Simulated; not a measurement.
# BiRbNF5, PBE: a self-consistent calculation at fixed positions

Program: an electronic-structure code (development build), plane waves with its own PAW datasets. The cell is a crystal's, with a point defect. It was generated, and needn't be a real material.

## Input

Lengths are in Å, energies in eV and positions fractional. Keys for the starting density, mixing and convergence are left out.

```yaml
crystal:
  lattice:
    - [3.895901, 2.254222, 2.65747]
    - [-3.889029, 2.24423, 2.655851]
    - [-0.005217, -4.504964, 2.662165]
  atoms:
    - { symbol: Bi, position: [0.953996, 0.972434, 0.004761] }
    - { symbol: Rb, position: [0.541526, 0.505919, 0.481656] }
    - { symbol: "N", position: [0.738959, 0.761776, 0.120114] }
    - { symbol: F, position: [0.091826, 0.698318, 0.769564] }
    - { symbol: F, position: [0.806102, 0.127667, 0.694092] }
    - { symbol: F, position: [0.270987, 0.205949, 0.898417] }
    - { symbol: F, position: [0.898908, 0.283042, 0.20067] }
    - { symbol: F, position: [0.195316, 0.905698, 0.288667] }
kpoints:
  mp_grid: { grid: [4, 4, 4], shift: [0.5, 0.5, 0.5] }
magnetization:
  spin_polarized: false
scf:
  occupations: { method: methfessel_paxton, width: 0.0596 }
  lower_state_search: "off"
hamiltonian:
  pseudopotentials: { kind: paw }
  xc: pbe
basis:
  ecutwfc: 420
```

## Result

- Free energy: -20081.1140 eV per cell, -2510.1392 eV per atom (its zero depends on the PAW datasets)
- Energy extrapolated to zero smearing: -20081.1145 eV per cell
- Valence electrons: 64
- k-points at the start of the run: 32
- Spin: not polarised

Electrons near each atom are the smooth valence density's integral over a sphere (radii in Å: Bi 1.40, Rb 1.40, N 1.02, F 0.96). The spheres may overlap, only waves up to 11 Å⁻¹ are summed, and the values aren't ionic charges.

| Atom | Electrons |
|---|---|
| Bi 1 | 14.20 |
| Rb 2 | 7.46 |
| N 3 | 4.87 |
| F 4 | 6.68 |
| F 5 | 6.70 |
| F 6 | 6.63 |
| F 7 | 6.76 |
| F 8 | 6.71 |

Long-wave Fourier components of the smooth valence density, as its integral over the cell times exp(-iG·r), in electrons:

| h k l | d, Å | Re | Im |
|---|---|---|---|
| 0 0 1 | 5.158 | 12.1 | -0.07 |
| 1 0 0 | 5.152 | 18.5 | 3.11 |
| 0 1 0 | 5.144 | 13.1 | -0.97 |
| 1 0 -1 | 3.902 | 12.2 | -1.07 |
| 0 1 -1 | 3.893 | 10.8 | -0.34 |
| 1 -1 0 | 3.893 | 10.9 | -2.10 |
| 0 1 1 | 3.434 | 13.9 | -1.39 |
| 1 0 1 | 3.433 | 15.3 | -0.20 |
| 1 1 0 | 3.431 | 16.9 | 0.92 |
| 1 -1 -1 | 3.110 | 11.0 | 2.13 |
| 1 1 -1 | 3.108 | 9.24 | 5.39 |
| 1 -1 1 | 3.105 | 8.26 | -0.67 |
| 1 1 1 | 2.659 | -19.0 | 0.86 |
| 0 0 2 | 2.579 | -5.68 | -0.36 |

This state isn't known to be the ground state.
